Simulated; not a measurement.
# Yb2Au4, PBE +U: a self-consistent calculation at fixed positions

Program: an electronic-structure code (development build), plane waves with its own PAW datasets. The cell matches entry 1510478 of the Crystallography Open Database, at 1.050 times its volume per atom.

## Input

Lengths are in Å, energies in eV and positions fractional. Keys for the starting density, mixing and convergence are left out.

```yaml
crystal:
  lattice:
    - [0.0, 0.0, 9.03665906]
    - [-3.6894694, 3.6894694, 0.0]
    - [1.8447347, 1.8447347, -4.51832953]
  atoms:
    - { symbol: Yb, position: [0.0, 0.0, 0.0], spin: 1.0 }
    - { symbol: Yb, position: [0.5, 0.5, 0.0], spin: -1.0 }
    - { symbol: Au, position: [0.325, 0.0, 0.0] }
    - { symbol: Au, position: [0.825, 0.5, 0.0] }
    - { symbol: Au, position: [0.175, 0.5, 0.0] }
    - { symbol: Au, position: [0.675, 0.0, 0.0] }
kpoints:
  mp_grid: { grid: [4, 4, 7], shift: [0.0, 0.5, 0.0] }
magnetization:
  spin_polarized: true
scf:
  occupations: { method: cold, width: 0.02 }
hamiltonian:
  pseudopotentials: { kind: paw }
  xc: pbe
  hubbard:
    projectors: all-electron-ortho-atomic
    sites: [{ species: Yb, l: f, u_eff: 3.19 }]
basis:
  ecutwfc: 420
```

## Result

- Free energy: -80190.8134 eV per cell, -13365.1356 eV per atom (its zero depends on the PAW datasets)
- Energy extrapolated to zero smearing: -80190.8134 eV per cell
- Valence electrons: 124
- k-points at the start of the run: 56 (the crystal's symmetry wasn't imposed)
- Spin: collinear, with every site's spin moment under 0.01 μB

Electrons near each atom are the smooth valence density's integral over a sphere (radii in Å: Yb 1.40, Au 1.40). The spheres may overlap, only waves up to 11 Å⁻¹ are summed, and the values aren't ionic charges.

| Atom | Electrons |
|---|---|
| Yb 1 | 22.19 |
| Yb 2 | 22.19 |
| Au 3 | 17.88 |
| Au 4 | 17.88 |
| Au 5 | 17.88 |
| Au 6 | 17.88 |

Long-wave Fourier components of the smooth valence density, as its integral over the cell times exp(-iG·r), in electrons:

| h k l | d, Å | Re | Im |
|---|---|---|---|
| 2 0 -1 | 4.518 | 3.98 | 0.00 |
| 1 1 0 | 3.416 | 11.8 | 0.00 |
| 1 1 -1 | 3.416 | 11.8 | 0.00 |
| 1 -1 0 | 3.416 | 11.8 | 0.00 |
| 1 -1 -1 | 3.416 | 11.8 | 0.00 |
| 0 0 1 | 2.609 | 70.9 | 0.00 |
| 0 2 0 | 2.609 | 70.9 | 0.00 |
| 3 1 -2 | 2.333 | 62.7 | 0.00 |
| 3 1 -1 | 2.333 | 62.7 | 0.00 |
| 3 -1 -2 | 2.333 | 62.7 | 0.00 |
| 3 -1 -1 | 2.333 | 62.7 | 0.00 |
| 2 0 0 | 2.259 | 7.04 | 0.00 |
| 2 0 -2 | 2.259 | 7.04 | 0.00 |
| 2 2 -1 | 2.259 | 7.04 | 0.00 |

This state isn't known to be the ground state.
